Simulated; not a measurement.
# GaTbCo2, PBE: a self-consistent calculation at fixed positions

Program: an electronic-structure code (development build), plane waves with its own PAW datasets. The cell is a known structure type with other elements put in, then strained and with its atoms displaced. It was generated, and needn't be a real material.

## Input

Lengths are in Å, energies in eV and positions fractional. Keys for the starting density, mixing and convergence are left out.

```yaml
crystal:
  lattice:
    - [0.208094, 3.274867, 3.28482]
    - [3.363, 0.158596, 3.334317]
    - [3.342978, 3.304343, 0.178618]
  atoms:
    - { symbol: Ga, position: [0.990332, 0.9969, 0.00276] }
    - { symbol: Tb, position: [0.511761, 0.461062, 0.510247] }
    - { symbol: Co, position: [0.238404, 0.283505, 0.255083] }
    - { symbol: Co, position: [0.730626, 0.755008, 0.744844] }
kpoints:
  mp_grid: { grid: [5, 5, 5], shift: [0.5, 0.5, 0.5] }
magnetization:
  spin_polarized: false
scf:
  occupations: { method: fermi_dirac }
  lower_state_search: "off"
hamiltonian:
  pseudopotentials: { kind: paw }
  xc: pbe
basis:
  ecutwfc: 420
```

## Result

- Free energy: -23974.2276 eV per cell, -5993.5569 eV per atom (its zero depends on the PAW datasets)
- Energy extrapolated to zero smearing: -23973.8151 eV per cell
- Valence electrons: 66
- k-points at the start of the run: 63
- Spin: not polarised

Electrons near each atom are the smooth valence density's integral over a sphere (radii in Å: Ga 1.40, Tb 1.40, Co 1.39). The spheres may overlap, only waves up to 11 Å⁻¹ are summed, and the values aren't ionic charges.

| Atom | Electrons |
|---|---|
| Ga 1 | 12.05 |
| Tb 2 | 17.11 |
| Co 3 | 16.53 |
| Co 4 | 16.51 |

Long-wave Fourier components of the smooth valence density, as its integral over the cell times exp(-iG·r), in electrons:

| h k l | d, Å | Re | Im |
|---|---|---|---|
| 1 1 1 | 3.935 | 0.61 | -0.93 |
| 0 1 0 | 3.686 | -5.41 | -2.76 |
| 0 0 1 | 3.656 | -4.18 | 0.69 |
| 1 0 0 | 3.613 | -3.93 | 1.52 |
| 0 1 1 | 3.239 | -4.24 | 5.39 |
| 1 1 0 | 3.213 | -4.47 | 3.47 |
| 1 0 1 | 3.205 | -4.40 | -3.83 |
| 1 2 1 | 2.364 | 37.5 | 0.79 |
| 1 1 2 | 2.345 | 38.3 | 0.25 |
| 2 1 1 | 2.312 | 37.8 | 2.81 |
| 0 1 -1 | 2.228 | 36.5 | 0.41 |
| 1 -1 0 | 2.217 | 36.0 | 2.08 |
| 1 0 -1 | 2.206 | 36.7 | 2.51 |
| 1 2 2 | 2.028 | -5.59 | -1.01 |

This state isn't known to be the ground state.
